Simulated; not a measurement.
# Ta2V4, PBE: a self-consistent calculation at fixed positions

Program: an electronic-structure code (development build), plane waves with its own PAW datasets. The cell is strained, with displaced atoms. It was generated, and needn't be a real material.

## Input

Lengths are in Å, energies in eV and positions fractional. Keys for the starting density, mixing and convergence are left out.

```yaml
crystal:
  lattice:
    - [0.000172, 3.474922, 3.542827]
    - [3.560749, 0.013594, 3.529406]
    - [3.574891, 3.475643, -0.000548]
  atoms:
    - { symbol: Ta, position: [0.952589, 0.051276, 0.970456] }
    - { symbol: Ta, position: [0.233451, 0.259752, 0.252837] }
    - { symbol: V, position: [0.668378, 0.607353, 0.602254] }
    - { symbol: V, position: [0.125846, 0.59568, 0.634859] }
    - { symbol: V, position: [0.590079, 0.668115, 0.113006] }
    - { symbol: V, position: [0.651596, 0.105882, 0.606245] }
kpoints:
  mp_grid: { grid: [5, 5, 5], shift: [0.0, 0.5, 0.0] }
magnetization:
  spin_polarized: false
scf:
  occupations: { method: fermi_dirac }
  lower_state_search: "off"
hamiltonian:
  pseudopotentials: { kind: paw }
  xc: pbe
basis:
  ecutwfc: 420
```

## Result

- Free energy: -31513.8604 eV per cell, -5252.3101 eV per atom (its zero depends on the PAW datasets)
- Energy extrapolated to zero smearing: -31513.7553 eV per cell
- Valence electrons: 78
- k-points at the start of the run: 63
- Spin: not polarised

Electrons near each atom are the smooth valence density's integral over a sphere (radii in Å: Ta 1.40, V 1.40). The spheres may overlap, only waves up to 11 Å⁻¹ are summed, and the values aren't ionic charges.

| Atom | Electrons |
|---|---|
| Ta 1 | 11.33 |
| Ta 2 | 11.25 |
| V 3 | 12.85 |
| V 4 | 12.77 |
| V 5 | 12.69 |
| V 6 | 12.79 |

Long-wave Fourier components of the smooth valence density, as its integral over the cell times exp(-iG·r), in electrons:

| h k l | d, Å | Re | Im |
|---|---|---|---|
| 0 0 1 | 4.074 | -6.52 | 6.10 |
| 1 1 1 | 4.074 | -4.05 | -5.59 |
| 1 0 0 | 4.073 | -2.82 | 9.09 |
| 0 1 0 | 4.053 | -5.40 | 2.94 |
| 0 1 1 | 3.568 | 3.09 | -0.53 |
| 1 1 0 | 3.536 | -3.23 | -0.54 |
| 1 0 1 | 3.468 | -4.61 | 2.60 |
| 1 0 -1 | 2.517 | 9.40 | -5.19 |
| 1 2 1 | 2.507 | 9.79 | -2.66 |
| 1 1 2 | 2.492 | 9.78 | 1.92 |
| 1 -1 0 | 2.482 | 8.12 | 7.79 |
| 2 1 1 | 2.481 | 9.61 | 5.15 |
| 0 1 -1 | 2.472 | 9.58 | 1.24 |
| 0 1 2 | 2.148 | 13.0 | 12.6 |

This state isn't known to be the ground state.
